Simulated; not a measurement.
# Co4Rh4As4Lu2H4, PBE: a self-consistent calculation at fixed positions

Program: an electronic-structure code (development build), plane waves with its own PAW datasets. The cell is a stack of two films. It was generated, and needn't be a real material.

## Input

Lengths are in Å, energies in eV and positions fractional. Keys for the starting density, mixing and convergence are left out.

```yaml
crystal:
  lattice:
    - [3.690828, 0.016317, -0.026101]
    - [-0.024461, -5.558928, -0.001102]
    - [-0.08483, 0.002389, 11.993856]
  atoms:
    - { symbol: Co, position: [0.149996, 0.180129, 0.530074] }
    - { symbol: Co, position: [0.631795, 0.974239, 0.204726] }
    - { symbol: Co, position: [0.167303, 0.677895, 0.120419] }
    - { symbol: Co, position: [0.652946, 0.471708, 0.453052] }
    - { symbol: Rh, position: [0.141719, 0.296141, 0.284421] }
    - { symbol: Rh, position: [0.645399, 0.846942, 0.606418] }
    - { symbol: Rh, position: [0.127806, 0.786224, 0.374325] }
    - { symbol: Rh, position: [0.636122, 0.355987, 0.039058] }
    - { symbol: As, position: [0.132327, 0.565711, 0.574803] }
    - { symbol: As, position: [0.631803, 0.587052, 0.244535] }
    - { symbol: As, position: [0.143022, 0.063509, 0.084661] }
    - { symbol: As, position: [0.638538, 0.075007, 0.424177] }
    - { symbol: Lu, position: [0.579846, 0.449102, 0.77478] }
    - { symbol: Lu, position: [0.084266, 0.953732, 0.912467] }
    - { symbol: H, position: [0.083218, 0.704392, 0.771615] }
    - { symbol: H, position: [0.563037, 0.212249, 0.905756] }
    - { symbol: H, position: [0.092534, 0.201359, 0.776665] }
    - { symbol: H, position: [0.599038, 0.698176, 0.915684] }
kpoints:
  mp_grid: { grid: [5, 3, 2], shift: [0.0, 0.0, 0.0] }
magnetization:
  spin_polarized: false
scf:
  occupations: { method: fermi_dirac }
  lower_state_search: "off"
hamiltonian:
  pseudopotentials: { kind: paw }
  xc: pbe
basis:
  ecutwfc: 420
```

## Result

- Free energy: -95069.8250 eV per cell, -5281.6569 eV per atom (its zero depends on the PAW datasets)
- Energy extrapolated to zero smearing: -95069.6106 eV per cell
- Valence electrons: 250
- k-points at the start of the run: 16
- Spin: not polarised

Electrons near each atom are the smooth valence density's integral over a sphere (radii in Å: Co 1.39, Rh 1.40, As 1.40, Lu 1.40, H 0.66). The spheres may overlap, only waves up to 11 Å⁻¹ are summed, and the values aren't ionic charges.

| Atom | Electrons |
|---|---|
| Co 1 | 16.98 |
| Co 2 | 16.98 |
| Co 3 | 16.92 |
| Co 4 | 17.03 |
| Rh 5 | 16.27 |
| Rh 6 | 16.28 |
| Rh 7 | 16.33 |
| Rh 8 | 16.23 |
| As 9 | 14.56 |
| As 10 | 14.59 |
| As 11 | 14.99 |
| As 12 | 14.61 |
| Lu 13 | 22.82 |
| Lu 14 | 23.23 |
| H 15 | 0.63 |
| H 16 | 0.70 |
| H 17 | 0.65 |
| H 18 | 0.63 |

Long-wave Fourier components of the smooth valence density, as its integral over the cell times exp(-iG·r), in electrons:

| h k l | d, Å | Re | Im |
|---|---|---|---|
| 0 0 1 | 11.993 | -14.0 | -33.1 |
| 0 0 2 | 5.997 | 15.0 | -5.16 |
| 0 1 0 | 5.559 | -0.96 | 0.84 |
| 0 1 -1 | 5.044 | 12.7 | 10.6 |
| 0 1 1 | 5.042 | 17.9 | -9.87 |
| 0 1 -2 | 4.078 | 10.8 | -16.8 |
| 0 1 2 | 4.076 | 31.6 | -4.76 |
| 0 0 3 | 3.998 | -25.0 | 1.53 |
| 1 0 0 | 3.690 | -1.97 | -1.99 |
| 1 0 -1 | 3.541 | 12.7 | -5.20 |
| 1 0 1 | 3.513 | 3.82 | -14.3 |
| 0 1 -3 | 3.246 | 16.4 | -24.0 |
| 0 1 3 | 3.245 | -12.3 | 29.6 |
| 1 0 -2 | 3.163 | 30.4 | -18.8 |

This state isn't known to be the ground state.
